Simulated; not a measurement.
# Tl2Se4In2, PBE: a self-consistent calculation at fixed positions

Program: an electronic-structure code (development build), plane waves with its own PAW datasets. The cell is a known structure type with other elements put in, at an estimated volume. It was generated, and needn't be a real material.

## Input

Lengths are in Å, energies in eV and positions fractional. Keys for the starting density, mixing and convergence are left out.

```yaml
crystal:
  lattice:
    - [-4.056031, 4.056031, 3.437675]
    - [4.056031, -4.056031, 3.437675]
    - [4.056031, 4.056031, -3.437675]
  atoms:
    - { symbol: Tl, position: [0.25, 0.25, 0.0] }
    - { symbol: Tl, position: [0.75, 0.75, 0.0] }
    - { symbol: Se, position: [0.68, 0.18, 0.86] }
    - { symbol: Se, position: [0.18, 0.32, 0.5] }
    - { symbol: Se, position: [0.32, 0.82, 0.14] }
    - { symbol: Se, position: [0.82, 0.68, 0.5] }
    - { symbol: In, position: [0.75, 0.25, 0.5] }
    - { symbol: In, position: [0.25, 0.75, 0.5] }
kpoints:
  mp_grid: { grid: [4, 4, 3], shift: [0.0, 0.0, 0.0] }
magnetization:
  spin_polarized: false
scf:
  occupations: { method: fermi_dirac }
  lower_state_search: "off"
hamiltonian:
  pseudopotentials: { kind: paw }
  xc: pbe
basis:
  ecutwfc: 420
```

## Result

- Free energy: -55964.4206 eV per cell, -6995.5526 eV per atom (its zero depends on the PAW datasets)
- Energy extrapolated to zero smearing: -55964.4200 eV per cell
- Valence electrons: 116
- k-points at the start of the run: 17
- Spin: not polarised

Electrons near each atom are the smooth valence density's integral over a sphere (radii in Å: Tl 1.40, Se 1.40, In 1.40). The spheres may overlap, only waves up to 11 Å⁻¹ are summed, and the values aren't ionic charges.

| Atom | Electrons |
|---|---|
| Tl 1 | 11.15 |
| Tl 2 | 11.15 |
| Se 3 | 14.93 |
| Se 4 | 14.93 |
| Se 5 | 14.93 |
| Se 6 | 14.93 |
| In 7 | 11.40 |
| In 8 | 11.40 |

Long-wave Fourier components of the smooth valence density, as its integral over the cell times exp(-iG·r), in electrons:

| h k l | d, Å | Re | Im |
|---|---|---|---|
| 0 0 1 | 5.736 | -10.7 | 0.00 |
| 1 -1 0 | 5.736 | -10.7 | 0.00 |
| 1 -1 1 | 4.056 | 3.88 | 0.00 |
| 1 -1 -1 | 4.056 | 3.88 | 0.00 |
| 1 1 -1 | 3.438 | 15.0 | 0.00 |
| 0 1 1 | 3.209 | 31.7 | 0.00 |
| 0 1 -2 | 3.209 | -31.7 | 0.00 |
| 1 0 1 | 3.209 | -31.7 | 0.00 |
| 1 0 -2 | 3.209 | 31.7 | 0.00 |
| 1 -2 0 | 3.209 | -31.7 | 0.00 |
| 1 -2 1 | 3.209 | 31.7 | 0.00 |
| 2 -1 0 | 3.209 | 31.7 | 0.00 |
| 2 -1 -1 | 3.209 | -31.7 | 0.00 |
| 0 2 -1 | 2.949 | -6.59 | 0.00 |

This state isn't known to be the ground state.
